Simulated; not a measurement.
# TlCs2F6Ta, a composed functional: a self-consistent calculation at fixed positions

Program: an electronic-structure code (development build), plane waves with its own PAW datasets. The cell is a known structure type with other elements put in, at an estimated volume. It was generated, and needn't be a real material.

## Input

Lengths are in Å, energies in eV and positions fractional. Keys for the starting density, mixing and convergence are left out.

```yaml
crystal:
  lattice:
    - [0.0, 4.724095, 4.724095]
    - [4.724095, 0.0, 4.724095]
    - [4.724095, 4.724095, 0.0]
  atoms:
    - { symbol: Tl, position: [0.5, 0.5, 0.5] }
    - { symbol: Cs, position: [0.25, 0.25, 0.25] }
    - { symbol: Cs, position: [0.75, 0.75, 0.75] }
    - { symbol: F, position: [0.782, 0.218, 0.218] }
    - { symbol: F, position: [0.218, 0.782, 0.218] }
    - { symbol: F, position: [0.218, 0.782, 0.782] }
    - { symbol: F, position: [0.782, 0.218, 0.782] }
    - { symbol: F, position: [0.218, 0.218, 0.782] }
    - { symbol: F, position: [0.782, 0.782, 0.218] }
    - { symbol: Ta, position: [0.0, 0.0, 0.0] }
kpoints:
  mp_grid: { grid: [4, 4, 4], shift: [0.0, 0.0, 0.0] }
magnetization:
  spin_polarized: false
scf:
  occupations: { method: methfessel_paxton, width: 0.0114 }
  lower_state_search: "off"
hamiltonian:
  pseudopotentials: { kind: paw }
  xc: { exchange: { rpw86: 0.4, b88: 0.6 }, correlation: lyp }
basis:
  ecutwfc: 420
```

## Result

- Free energy: -37749.5418 eV per cell, -3774.9542 eV per atom (its zero depends on the PAW datasets)
- Energy extrapolated to zero smearing: -37749.5414 eV per cell
- Valence electrons: 86
- k-points at the start of the run: 8
- Spin: not polarised

Electrons near each atom are the smooth valence density's integral over a sphere (radii in Å: Tl 1.40, Cs 1.40, F 0.96, Ta 1.40). The spheres may overlap, only waves up to 11 Å⁻¹ are summed, and the values aren't ionic charges.

| Atom | Electrons |
|---|---|
| Tl 1 | 11.19 |
| Cs 2 | 6.67 |
| Cs 3 | 6.67 |
| F 4 | 6.71 |
| F 5 | 6.71 |
| F 6 | 6.71 |
| F 7 | 6.71 |
| F 8 | 6.71 |
| F 9 | 6.71 |
| Ta 10 | 11.42 |

Long-wave Fourier components of the smooth valence density, as its integral over the cell times exp(-iG·r), in electrons:

| h k l | d, Å | Re | Im |
|---|---|---|---|
| 0 0 1 | 5.455 | 7.52 | 0.00 |
| 0 1 0 | 5.455 | 7.52 | 0.00 |
| 1 0 0 | 5.455 | 7.52 | 0.00 |
| 1 1 1 | 5.455 | 7.52 | 0.00 |
| 0 1 1 | 4.724 | 22.0 | 0.00 |
| 1 0 1 | 4.724 | 22.0 | 0.00 |
| 1 1 0 | 4.724 | 22.0 | 0.00 |
| 0 1 -1 | 3.340 | 12.4 | 0.00 |
| 1 0 -1 | 3.340 | 12.4 | 0.00 |
| 1 1 2 | 3.340 | 12.4 | 0.00 |
| 1 2 1 | 3.340 | 12.4 | 0.00 |
| 1 -1 0 | 3.340 | 12.4 | 0.00 |
| 2 1 1 | 3.340 | 12.4 | 0.00 |
| 0 1 2 | 2.849 | -2.22 | 0.00 |

This state isn't known to be the ground state.
